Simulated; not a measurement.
# O6Ti2Hg2, r2SCAN: a self-consistent calculation at fixed positions

Program: an electronic-structure code (development build), plane waves with its own PAW datasets. The cell matches entry 1528887 of the Crystallography Open Database, at 0.969 times its volume per atom.

## Input

Lengths are in Å, energies in eV and positions fractional. Keys for the starting density, mixing and convergence are left out.

```yaml
crystal:
  lattice:
    - [2.66080503, 1.5362128, 4.48703919]
    - [-2.66080503, 1.5362128, 4.48703919]
    - [0.0, -3.07243549, 4.48703919]
  atoms:
    - { symbol: O, position: [0.665, 0.835, 0.25] }
    - { symbol: O, position: [0.25, 0.665, 0.835] }
    - { symbol: O, position: [0.835, 0.25, 0.665] }
    - { symbol: O, position: [0.75, 0.335, 0.165] }
    - { symbol: O, position: [0.335, 0.165, 0.75] }
    - { symbol: O, position: [0.165, 0.75, 0.335] }
    - { symbol: Ti, position: [0.0, 0.0, 0.0] }
    - { symbol: Ti, position: [0.5, 0.5, 0.5] }
    - { symbol: Hg, position: [0.25, 0.25, 0.25] }
    - { symbol: Hg, position: [0.75, 0.75, 0.75] }
kpoints:
  mp_grid: { grid: [4, 4, 4], shift: [0.0, 0.0, 0.0] }
magnetization:
  spin_polarized: true
scf:
  occupations: { method: gaussian, width: 0.0377 }
hamiltonian:
  pseudopotentials: { kind: paw }
  xc: r2scan
basis:
  ecutwfc: 500
```

## Result

- Free energy: -36081.0429 eV per cell, -3608.1043 eV per atom (its zero depends on the PAW datasets)
- Energy extrapolated to zero smearing: -36081.0429 eV per cell
- Valence electrons: 100
- k-points at the start of the run: 13
- Spin: collinear, with every site's spin moment under 0.01 μB

Electrons near each atom are the smooth valence density's integral over a sphere (radii in Å: O 0.95, Ti 1.40, Hg 1.40). The spheres may overlap, only waves up to 11 Å⁻¹ are summed, and the values aren't ionic charges.

| Atom | Electrons |
|---|---|
| O 1 | 5.76 |
| O 2 | 5.76 |
| O 3 | 5.76 |
| O 4 | 5.76 |
| O 5 | 5.76 |
| O 6 | 5.76 |
| Ti 7 | 11.94 |
| Ti 8 | 11.94 |
| Hg 9 | 18.54 |
| Hg 10 | 18.54 |

Long-wave Fourier components of the smooth valence density, as its integral over the cell times exp(-iG·r), in electrons:

| h k l | d, Å | Re | Im |
|---|---|---|---|
| 0 1 1 | 3.803 | -5.30 | 0.00 |
| 1 0 1 | 3.803 | -5.30 | 0.00 |
| 1 1 0 | 3.803 | -5.30 | 0.00 |
| 1 1 2 | 2.718 | 29.9 | 0.00 |
| 1 2 1 | 2.718 | 29.9 | 0.00 |
| 2 1 1 | 2.718 | 29.9 | 0.00 |
| 0 1 -1 | 2.661 | 25.2 | 0.00 |
| 1 0 -1 | 2.661 | 25.2 | 0.00 |
| 1 -1 0 | 2.661 | 25.2 | 0.00 |
| 0 1 2 | 2.289 | -13.6 | 0.00 |
| 0 2 1 | 2.289 | 13.6 | 0.00 |
| 1 0 2 | 2.289 | 13.6 | 0.00 |
| 1 2 0 | 2.289 | -13.6 | 0.00 |
| 2 0 1 | 2.289 | -13.6 | 0.00 |

This state isn't known to be the ground state.
